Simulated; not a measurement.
# Sm2Ti2S2O5Tm, PBE: a self-consistent calculation at fixed positions

Program: an electronic-structure code (development build), plane waves with its own PAW datasets. The cell is a crystal's, with a point defect. It was generated, and needn't be a real material.

## Input

Lengths are in Å, energies in eV and positions fractional. Keys for the starting density, mixing and convergence are left out.

```yaml
crystal:
  lattice:
    - [0.060789, 4.008769, -0.01875]
    - [4.021, 0.060789, -0.079948]
    - [2.281262, 2.091153, -12.542616]
  atoms:
    - { symbol: Sm, position: [0.175888, 0.15141, 0.657558] }
    - { symbol: Sm, position: [0.826382, 0.795312, 0.33161] }
    - { symbol: Ti, position: [0.590611, 0.586114, 0.84195] }
    - { symbol: Ti, position: [0.401432, 0.423264, 0.149292] }
    - { symbol: S, position: [0.66905, 0.709649, 0.603282] }
    - { symbol: S, position: [0.285264, 0.367141, 0.410928] }
    - { symbol: O, position: [0.547929, 0.483814, 0.010689] }
    - { symbol: O, position: [0.062887, 0.588546, 0.808619] }
    - { symbol: O, position: [0.61754, 0.100771, 0.814513] }
    - { symbol: O, position: [0.936353, 0.37203, 0.203714] }
    - { symbol: O, position: [0.352438, 0.919169, 0.198468] }
    - { symbol: Tm, position: [0.999776, 0.02052, 0.988771] }
kpoints:
  mp_grid: { grid: [5, 5, 2], shift: [0.5, 0.0, 0.0] }
magnetization:
  spin_polarized: false
scf:
  occupations: { method: fermi_dirac }
  lower_state_search: "off"
hamiltonian:
  pseudopotentials: { kind: paw }
  xc: pbe
basis:
  ecutwfc: 420
```

## Result

- Free energy: -39049.3575 eV per cell, -3254.1131 eV per atom (its zero depends on the PAW datasets)
- Energy extrapolated to zero smearing: -39048.3696 eV per cell
- Valence electrons: 121
- k-points at the start of the run: 26
- Spin: not polarised

Electrons near each atom are the smooth valence density's integral over a sphere (radii in Å: Sm 1.40, Ti 1.40, S 1.32, O 0.95, Tm 1.40). The spheres may overlap, only waves up to 11 Å⁻¹ are summed, and the values aren't ionic charges.

| Atom | Electrons |
|---|---|
| Sm 1 | 13.60 |
| Sm 2 | 13.63 |
| Ti 3 | 11.39 |
| Ti 4 | 11.81 |
| S 5 | 5.33 |
| S 6 | 5.35 |
| O 7 | 5.74 |
| O 8 | 5.66 |
| O 9 | 5.63 |
| O 10 | 5.65 |
| O 11 | 5.62 |
| Tm 12 | 20.80 |

Long-wave Fourier components of the smooth valence density, as its integral over the cell times exp(-iG·r), in electrons:

| h k l | d, Å | Re | Im |
|---|---|---|---|
| 0 0 1 | 12.486 | 23.9 | 1.10 |
| 0 0 2 | 6.243 | -7.49 | 2.00 |
| 0 0 3 | 4.162 | 12.0 | 5.57 |
| 0 1 1 | 3.991 | 7.63 | -0.21 |
| 1 0 1 | 3.962 | 3.86 | 1.68 |
| 1 0 0 | 3.951 | 8.54 | 0.08 |
| 0 1 0 | 3.942 | 4.17 | -1.48 |
| 0 1 2 | 3.674 | -5.85 | -5.61 |
| 1 0 2 | 3.622 | -10.9 | 3.67 |
| 1 0 -1 | 3.599 | 1.70 | 2.50 |
| 0 1 -1 | 3.564 | -1.85 | -7.48 |
| 0 1 3 | 3.192 | 26.2 | 8.84 |
| 1 0 3 | 3.138 | 24.8 | 8.37 |
| 0 0 4 | 3.121 | -2.51 | 0.94 |

This state isn't known to be the ground state.
